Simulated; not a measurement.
# S2Au4, r2SCAN: a self-consistent calculation at fixed positions

Program: an electronic-structure code (development build), plane waves with its own PAW datasets. The cell is disordered. It was generated, and needn't be a real material.

## Input

Lengths are in Å, energies in eV and positions fractional. Keys for the starting density, mixing and convergence are left out.

```yaml
crystal:
  lattice:
    - [5.73172, -0.198181, 0.184163]
    - [0.513472, 4.969973, -0.640056]
    - [0.460194, -0.861221, 5.186529]
  atoms:
    - { symbol: S, position: [0.638229, 0.422306, 0.662105] }
    - { symbol: S, position: [0.844021, 0.173104, 0.997396] }
    - { symbol: Au, position: [0.181703, 0.705556, 0.018147] }
    - { symbol: Au, position: [0.370705, 0.266133, 0.214946] }
    - { symbol: Au, position: [0.224066, 0.970211, 0.59692] }
    - { symbol: Au, position: [0.666413, 0.741101, 0.203286] }
kpoints:
  mp_grid: { grid: [3, 4, 4], shift: [0.5, 0.0, 0.0] }
magnetization:
  spin_polarized: false
scf:
  occupations: { method: fermi_dirac, width: 0.043 }
  lower_state_search: "off"
hamiltonian:
  pseudopotentials: { kind: paw }
  xc: r2scan
basis:
  ecutwfc: 500
```

## Result

- Free energy: -54461.4816 eV per cell, -9076.9136 eV per atom (its zero depends on the PAW datasets)
- Energy extrapolated to zero smearing: -54461.4747 eV per cell
- Valence electrons: 88
- k-points at the start of the run: 26
- Spin: not polarised

Electrons near each atom are the smooth valence density's integral over a sphere (radii in Å: S 1.32, Au 1.40). The spheres may overlap, only waves up to 11 Å⁻¹ are summed, and the values aren't ionic charges.

| Atom | Electrons |
|---|---|
| S 1 | 4.89 |
| S 2 | 4.96 |
| Au 3 | 17.63 |
| Au 4 | 17.63 |
| Au 5 | 17.61 |
| Au 6 | 17.60 |

Long-wave Fourier components of the smooth valence density, as the integral over the cell of the density times exp(-iG·r), in electrons:

| h k l | d, Å | Re | Im |
|---|---|---|---|
| 1 0 0 | 5.663 | -10.4 | -21.3 |
| 0 0 1 | 5.015 | 12.7 | -19.4 |
| 0 1 0 | 4.814 | 6.75 | 12.1 |
| 0 1 -1 | 4.115 | -14.0 | 2.28 |
| 1 0 1 | 4.065 | 8.91 | 16.7 |
| 1 1 0 | 3.870 | 1.41 | -2.85 |
| 1 0 -1 | 3.506 | -2.89 | -12.7 |
| 1 -1 0 | 3.495 | 7.95 | -17.5 |
| 1 -1 1 | 3.383 | -1.07 | -6.19 |
| 1 1 -1 | 3.277 | -8.68 | -3.61 |
| 0 1 1 | 3.061 | -9.99 | 15.8 |
| 1 1 1 | 2.888 | 12.2 | 35.6 |
| 2 0 0 | 2.832 | -25.1 | -10.6 |
| 2 0 1 | 2.639 | 3.24 | -2.31 |

This state isn't known to be the ground state.
